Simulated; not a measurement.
# SnMnPd2, r2SCAN: a self-consistent calculation at fixed positions

Program: an electronic-structure code (development build), plane waves with its own PAW datasets. The cell matches entry 1539374 of the Crystallography Open Database, at 0.992 times its volume per atom.

## Input

Lengths are in Å, energies in eV and positions fractional. Keys for the starting density, mixing and convergence are left out.

```yaml
crystal:
  lattice:
    - [0.0, 3.182754, 3.182754]
    - [3.182754, 0.0, 3.182754]
    - [3.182754, 3.182754, 0.0]
  atoms:
    - { symbol: Sn, position: [0.5, 0.5, 0.5] }
    - { symbol: Mn, position: [0.0, 0.0, 0.0] }
    - { symbol: Pd, position: [0.25, 0.25, 0.25] }
    - { symbol: Pd, position: [0.75, 0.75, 0.75] }
kpoints:
  mp_grid: { grid: [5, 5, 5], shift: [0.0, 0.0, 0.0] }
magnetization:
  spin_polarized: false
scf:
  occupations: { method: fermi_dirac }
  lower_state_search: "off"
hamiltonian:
  pseudopotentials: { kind: paw }
  xc: r2scan
basis:
  ecutwfc: 500
```

## Result

- Free energy: -23913.1521 eV per cell, -5978.2880 eV per atom (its zero depends on the PAW datasets)
- Energy extrapolated to zero smearing: -23913.0233 eV per cell
- Valence electrons: 65
- k-points at the start of the run: 10
- Spin: not polarised

Electrons near each atom are the smooth valence density's integral over a sphere (radii in Å: Sn 1.40, Mn 1.40, Pd 1.40). The spheres may overlap, only waves up to 11 Å⁻¹ are summed, and the values aren't ionic charges.

| Atom | Electrons |
|---|---|
| Sn 1 | 12.36 |
| Mn 2 | 14.26 |
| Pd 3 | 17.41 |
| Pd 4 | 17.41 |

Long-wave Fourier components of the smooth valence density, as its integral over the cell times exp(-iG·r), in electrons:

| h k l | d, Å | Re | Im |
|---|---|---|---|
| 0 0 1 | 3.675 | 2.10 | 0.00 |
| 0 1 0 | 3.675 | 2.10 | 0.00 |
| 1 0 0 | 3.675 | 2.10 | 0.00 |
| 1 1 1 | 3.675 | 2.10 | 0.00 |
| 0 1 1 | 3.183 | -5.12 | 0.00 |
| 1 0 1 | 3.183 | -5.12 | 0.00 |
| 1 1 0 | 3.183 | -5.12 | 0.00 |
| 0 1 -1 | 2.251 | 31.8 | 0.00 |
| 1 0 -1 | 2.251 | 31.8 | 0.00 |
| 1 1 2 | 2.251 | 31.8 | 0.00 |
| 1 2 1 | 2.251 | 31.8 | 0.00 |
| 1 -1 0 | 2.251 | 31.8 | 0.00 |
| 2 1 1 | 2.251 | 31.8 | 0.00 |
| 0 1 2 | 1.919 | 2.26 | 0.00 |

This state isn't known to be the ground state.
